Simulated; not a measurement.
# Ti2Cl6, LDA +U with spin-orbit coupling: a self-consistent calculation at fixed positions

Program: an electronic-structure code (development build), plane waves with its own PAW datasets. The cell is a known structure type with other elements put in, at an estimated volume. It was generated, and needn't be a real material.

## Input

Lengths are in Å, energies in eV and positions fractional. Keys for the starting density, mixing and convergence are left out.

```yaml
crystal:
  lattice:
    - [3.075851, -5.327527, 0.0]
    - [-3.075851, 1.775839, 5.88968]
    - [-3.075851, -5.327527, 0.0]
  atoms:
    - { symbol: Ti, position: [0.66666, 0.99999, 0.66667], spin: 1, spin_axis: [-0.66766, -0.74425, -0.01796] }
    - { symbol: Ti, position: [0.33334, 1.0e-05, 0.33333], spin: 1, spin_axis: [0.32779, 0.58617, -0.74092] }
    - { symbol: Cl, position: [0.514, 0.234, 0.564] }
    - { symbol: Cl, position: [0.798, 0.234, 0.922] }
    - { symbol: Cl, position: [0.156, 0.234, 0.28] }
    - { symbol: Cl, position: [0.486, 0.766, 0.436] }
    - { symbol: Cl, position: [0.202, 0.766, 0.078] }
    - { symbol: Cl, position: [0.844, 0.766, 0.72] }
kpoints:
  mp_grid: { grid: [4, 3, 4], shift: [0.5, 0.5, 0.0] }
magnetization:
  noncollinear: true
  spin_orbit: true
scf:
  occupations: { method: fermi_dirac, width: 0.0153 }
hamiltonian:
  pseudopotentials: { kind: paw_fr }
  xc: lda
  hubbard:
    projectors: all-electron-ortho-atomic
    sites: [{ species: Ti, l: d, u_eff: 1.87 }]
basis:
  ecutwfc: 420
```

## Result

- Free energy: -11175.0549 eV per cell, -1396.8819 eV per atom (its zero depends on the PAW datasets)
- Energy extrapolated to zero smearing: -11175.0549 eV per cell
- Valence electrons: 66
- k-points at the start of the run: 48
- Spin: spinor wavefunctions
- Total spin moment of the cell: about (-2.0, -0.1, -0.1) μB

Electrons near each atom are the smooth valence density's integral over a sphere (radii in Å: Ti 1.40, Cl 1.28). The spheres may overlap, only waves up to 11 Å⁻¹ are summed, and the values aren't ionic charges. The spin moments are the program's own, under a smooth weight round each atom that overlaps its neighbours', so an atom can show some of a neighbour's spin and they needn't add up to the total.

| Atom | Electrons | Spin moment (x, y, z), μB |
|---|---|---|
| Ti 1 | 10.95 | -0.79, -0.06, -0.03 |
| Ti 2 | 10.95 | -0.79, -0.06, -0.03 |
| Cl 3 | 6.23 | -0.01, 0.00, 0.00 |
| Cl 4 | 6.23 | -0.02, 0.00, 0.00 |
| Cl 5 | 6.23 | -0.02, 0.00, 0.00 |
| Cl 6 | 6.23 | -0.01, 0.00, 0.00 |
| Cl 7 | 6.23 | -0.02, 0.00, 0.00 |
| Cl 8 | 6.23 | -0.02, 0.00, 0.00 |

Eigenvalues of the Hubbard occupation matrices (spin and orbital together):

- Ti 1 3d: 0.08 0.10 0.10 0.13 0.13 0.24 0.24 0.27 0.27 0.96
- Ti 2 3d: 0.08 0.10 0.10 0.13 0.13 0.24 0.24 0.27 0.27 0.96

Long-wave Fourier components of the smooth valence density, as its integral over the cell times exp(-iG·r), in electrons:

| h k l | d, Å | Re | Im |
|---|---|---|---|
| 0 1 0 | 5.890 | 23.7 | 0.00 |
| 0 0 1 | 5.101 | -12.1 | 0.00 |
| 1 -1 0 | 5.101 | -12.1 | 0.00 |
| 1 0 1 | 5.101 | -12.1 | 0.00 |
| 0 1 1 | 4.562 | -10.7 | 0.00 |
| 1 0 0 | 4.562 | -10.6 | 0.00 |
| 1 -1 1 | 4.562 | -10.6 | 0.00 |
| 1 1 1 | 3.400 | -7.02 | 0.00 |
| 0 1 -1 | 3.400 | -7.02 | 0.00 |
| 1 -2 0 | 3.400 | -7.04 | 0.00 |
| 1 -1 -1 | 3.076 | 4.17 | 0.00 |
| 1 0 2 | 3.076 | 4.15 | 0.00 |
| 2 -1 1 | 3.076 | 4.15 | 0.00 |
| 0 2 1 | 2.945 | -5.73 | 0.00 |

This state isn't known to be the ground state.
